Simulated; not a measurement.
# Mg4Te4In4, PBEsol: a self-consistent calculation at fixed positions

Program: an electronic-structure code (development build), plane waves with its own PAW datasets. The cell is a known structure type with other elements put in, then strained and with its atoms displaced. It was generated, and needn't be a real material.

## Input

Lengths are in Å, energies in eV and positions fractional. Keys for the starting density, mixing and convergence are left out.

```yaml
crystal:
  lattice:
    - [7.244756, 0.376348, -0.006511]
    - [0.360271, 7.178847, -0.208822]
    - [-3.43341, -0.38032, 6.749338]
  atoms:
    - { symbol: Mg, position: [0.341715, 0.395766, 0.605922] }
    - { symbol: Mg, position: [0.647742, 0.884174, 0.883835] }
    - { symbol: Mg, position: [0.633187, 0.60035, 0.374265] }
    - { symbol: Mg, position: [0.314965, 0.108057, 0.109833] }
    - { symbol: Te, position: [0.83623, 0.358842, 0.075769] }
    - { symbol: Te, position: [0.180597, 0.858519, 0.421548] }
    - { symbol: Te, position: [0.198371, 0.641526, 0.954727] }
    - { symbol: Te, position: [0.830918, 0.145852, 0.58641] }
    - { symbol: In, position: [0.047528, 0.19753, 0.390144] }
    - { symbol: In, position: [0.959381, 0.691611, 0.130729] }
    - { symbol: In, position: [0.968511, 0.805123, 0.601287] }
    - { symbol: In, position: [0.036938, 0.334238, 0.902498] }
kpoints:
  mp_grid: { grid: [3, 3, 3], shift: [0.5, 0.0, 0.0] }
magnetization:
  spin_polarized: false
scf:
  occupations: { method: methfessel_paxton, width: 0.0483 }
  lower_state_search: "off"
hamiltonian:
  pseudopotentials: { kind: paw }
  xc: pbesol
basis:
  ecutwfc: 420
```

## Result

- Free energy: -57347.0345 eV per cell, -4778.9195 eV per atom (its zero depends on the PAW datasets)
- Energy extrapolated to zero smearing: -57347.0343 eV per cell
- Valence electrons: 156
- k-points at the start of the run: 14
- Spin: not polarised

Electrons near each atom are the smooth valence density's integral over a sphere (radii in Å: Mg 1.40, Te 1.40, In 1.40). The spheres may overlap, only waves up to 11 Å⁻¹ are summed, and the values aren't ionic charges.

| Atom | Electrons |
|---|---|
| Mg 1 | 8.83 |
| Mg 2 | 8.79 |
| Mg 3 | 8.74 |
| Mg 4 | 8.86 |
| Te 5 | 14.51 |
| Te 6 | 14.52 |
| Te 7 | 14.31 |
| Te 8 | 14.36 |
| In 9 | 11.93 |
| In 10 | 12.04 |
| In 11 | 11.80 |
| In 12 | 12.13 |

Long-wave Fourier components of the smooth valence density, as its integral over the cell times exp(-iG·r), in electrons:

| h k l | d, Å | Re | Im |
|---|---|---|---|
| 0 1 0 | 7.141 | -3.36 | 0.67 |
| 0 0 1 | 6.737 | 0.92 | -4.74 |
| 1 0 0 | 6.444 | 48.3 | -4.49 |
| 1 0 -1 | 6.278 | 3.77 | 2.78 |
| 0 1 -1 | 5.051 | -23.8 | -1.76 |
| 1 1 -1 | 5.016 | -6.86 | -2.17 |
| 1 1 0 | 4.945 | 9.29 | -3.88 |
| 0 1 1 | 4.763 | -18.3 | 2.34 |
| 1 -1 0 | 4.638 | -8.28 | 3.32 |
| 1 -1 -1 | 4.462 | -5.21 | 4.35 |
| 1 0 1 | 3.868 | -2.77 | -3.11 |
| 1 0 -2 | 3.760 | 1.99 | -0.73 |
| 2 0 -1 | 3.607 | -1.42 | 1.22 |
| 0 2 0 | 3.571 | -27.1 | 2.32 |

This state isn't known to be the ground state.
